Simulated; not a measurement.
# Na4Br8Cr2, PBE: a self-consistent calculation at fixed positions

Program: an electronic-structure code (development build), plane waves with its own PAW datasets. The cell is a known structure type with other elements put in, then strained and with its atoms displaced. It was generated, and needn't be a real material.

## Input

Lengths are in Å, energies in eV and positions fractional. Keys for the starting density, mixing and convergence are left out.

```yaml
crystal:
  lattice:
    - [4.05989, -0.049834, 0.008144]
    - [-0.146573, 11.982697, 0.005155]
    - [-0.294101, 0.00688, 7.278724]
  atoms:
    - { symbol: Na, position: [0.482115, 0.196094, 0.369076] }
    - { symbol: Na, position: [0.502117, 0.688381, 0.089205] }
    - { symbol: Na, position: [0.537676, 0.834263, 0.586511] }
    - { symbol: Na, position: [0.515053, 0.316633, 0.911712] }
    - { symbol: Br, position: [0.980219, 0.202256, 0.114029] }
    - { symbol: Br, position: [0.957725, 0.686721, 0.365358] }
    - { symbol: Br, position: [0.971019, 0.789831, 0.877976] }
    - { symbol: Br, position: [0.047963, 0.303289, 0.653299] }
    - { symbol: Cr, position: [0.008907, 0.999973, 0.972186] }
    - { symbol: Cr, position: [0.052227, 0.498791, 0.493077] }
    - { symbol: Br, position: [0.439687, 0.944775, 0.267656] }
    - { symbol: Br, position: [0.596669, 0.445304, 0.238749] }
    - { symbol: Br, position: [0.502828, 0.036759, 0.760237] }
    - { symbol: Br, position: [0.437567, 0.551571, 0.768039] }
kpoints:
  mp_grid: { grid: [5, 2, 3], shift: [0.5, 0.5, 0.0] }
magnetization:
  spin_polarized: false
scf:
  occupations: { method: fermi_dirac }
  lower_state_search: "off"
hamiltonian:
  pseudopotentials: { kind: paw }
  xc: pbe
basis:
  ecutwfc: 420
```

## Result

- Free energy: -34977.1357 eV per cell, -2498.3668 eV per atom (its zero depends on the PAW datasets)
- Energy extrapolated to zero smearing: -34976.7733 eV per cell
- Valence electrons: 120
- k-points at the start of the run: 15
- Spin: not polarised

Electrons near each atom are the smooth valence density's integral over a sphere (radii in Å: Na 1.40, Br 1.40, Cr 1.40). The spheres may overlap, only waves up to 11 Å⁻¹ are summed, and the values aren't ionic charges.

| Atom | Electrons |
|---|---|
| Na 1 | 8.25 |
| Na 2 | 8.32 |
| Na 3 | 8.30 |
| Na 4 | 8.35 |
| Br 5 | 6.17 |
| Br 6 | 6.17 |
| Br 7 | 6.15 |
| Br 8 | 6.14 |
| Cr 9 | 12.92 |
| Cr 10 | 12.94 |
| Br 11 | 6.08 |
| Br 12 | 6.09 |
| Br 13 | 6.12 |
| Br 14 | 6.10 |

Long-wave Fourier components of the smooth valence density, as its integral over the cell times exp(-iG·r), in electrons:

| h k l | d, Å | Re | Im |
|---|---|---|---|
| 0 1 0 | 11.980 | -0.54 | -0.11 |
| 0 0 1 | 7.279 | 3.47 | 0.50 |
| 0 1 1 | 6.223 | 16.8 | 1.45 |
| 0 1 -1 | 6.218 | 18.5 | -4.25 |
| 0 2 0 | 5.990 | 3.54 | 2.82 |
| 0 2 1 | 4.627 | -13.0 | 1.21 |
| 0 2 -1 | 4.623 | 7.04 | -6.65 |
| 1 0 0 | 4.056 | -6.89 | -2.02 |
| 0 3 0 | 3.993 | 2.37 | 4.23 |
| 1 -1 0 | 3.871 | 1.15 | 1.33 |
| 1 1 0 | 3.814 | -3.42 | 1.39 |
| 0 0 2 | 3.640 | 12.7 | 7.25 |
| 1 0 -1 | 3.602 | -2.23 | 0.79 |
| 0 3 1 | 3.502 | 32.9 | 0.22 |

This state isn't known to be the ground state.
